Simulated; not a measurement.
# NY, a composed functional: a self-consistent calculation at fixed positions

Program: an electronic-structure code (development build), plane waves with its own PAW datasets. The cell is a known structure type with other elements put in, at an estimated volume, with no exact symmetry. It was generated, and needn't be a real material.

## Input

Lengths are in Å, energies in eV and positions fractional. Keys for the starting density, mixing and convergence are left out.

```yaml
crystal:
  lattice:
    - [-0.04004169, 2.61459233, 2.6065449]
    - [2.51381716, -0.01295833, 2.57946154]
    - [2.50002735, 2.57371815, 0.00083249]
  atoms:
    - { symbol: "N", position: [0.96708, 0.945574, 0.999788] }
    - { symbol: "Y", position: [0.528925, 0.569922, 0.486924] }
kpoints:
  mp_grid: { grid: [6, 6, 6], shift: [0.0, 0.0, 0.0] }
magnetization:
  spin_polarized: false
scf:
  occupations: { method: fermi_dirac, width: 0.0514 }
  lower_state_search: "off"
hamiltonian:
  pseudopotentials: { kind: paw }
  xc: { exchange: rpbe, correlation: pbe }
basis:
  ecutwfc: 420
```

## Result

- Free energy: -4243.8148 eV per cell, -2121.9074 eV per atom (its zero depends on the PAW datasets)
- Energy extrapolated to zero smearing: -4243.8148 eV per cell
- Valence electrons: 16
- k-points at the start of the run: 112
- Spin: not polarised

Electrons near each atom are the smooth valence density's integral over a sphere (radii in Å: N 1.02, Y 1.40). The spheres may overlap, only waves up to 11 Å⁻¹ are summed, and the values aren't ionic charges.

| Atom | Electrons |
|---|---|
| N 1 | 4.80 |
| Y 2 | 9.03 |

Long-wave Fourier components of the smooth valence density, as its integral over the cell times exp(-iG·r), in electrons:

| h k l | d, Å | Re | Im |
|---|---|---|---|
| 1 0 0 | 3.012 | -1.73 | 1.69 |
| 0 1 0 | 2.971 | -1.43 | 3.41 |
| 1 1 1 | 2.950 | -1.50 | 4.52 |
| 0 0 1 | 2.949 | -1.68 | -0.42 |
| 1 0 1 | 2.600 | 7.47 | 0.21 |
| 1 1 0 | 2.592 | 6.18 | -0.90 |
| 0 1 1 | 2.526 | 6.79 | -0.46 |
| 2 1 1 | 1.846 | 3.01 | -0.39 |
| 1 -1 0 | 1.831 | 3.91 | 0.36 |
| 0 1 -1 | 1.826 | 3.55 | -0.57 |
| 1 0 -1 | 1.819 | 3.75 | -0.25 |
| 1 2 1 | 1.800 | 2.25 | -0.59 |
| 1 1 2 | 1.793 | 3.35 | -0.14 |
| 2 0 1 | 1.579 | -0.44 | 0.89 |

This state isn't known to be the ground state.
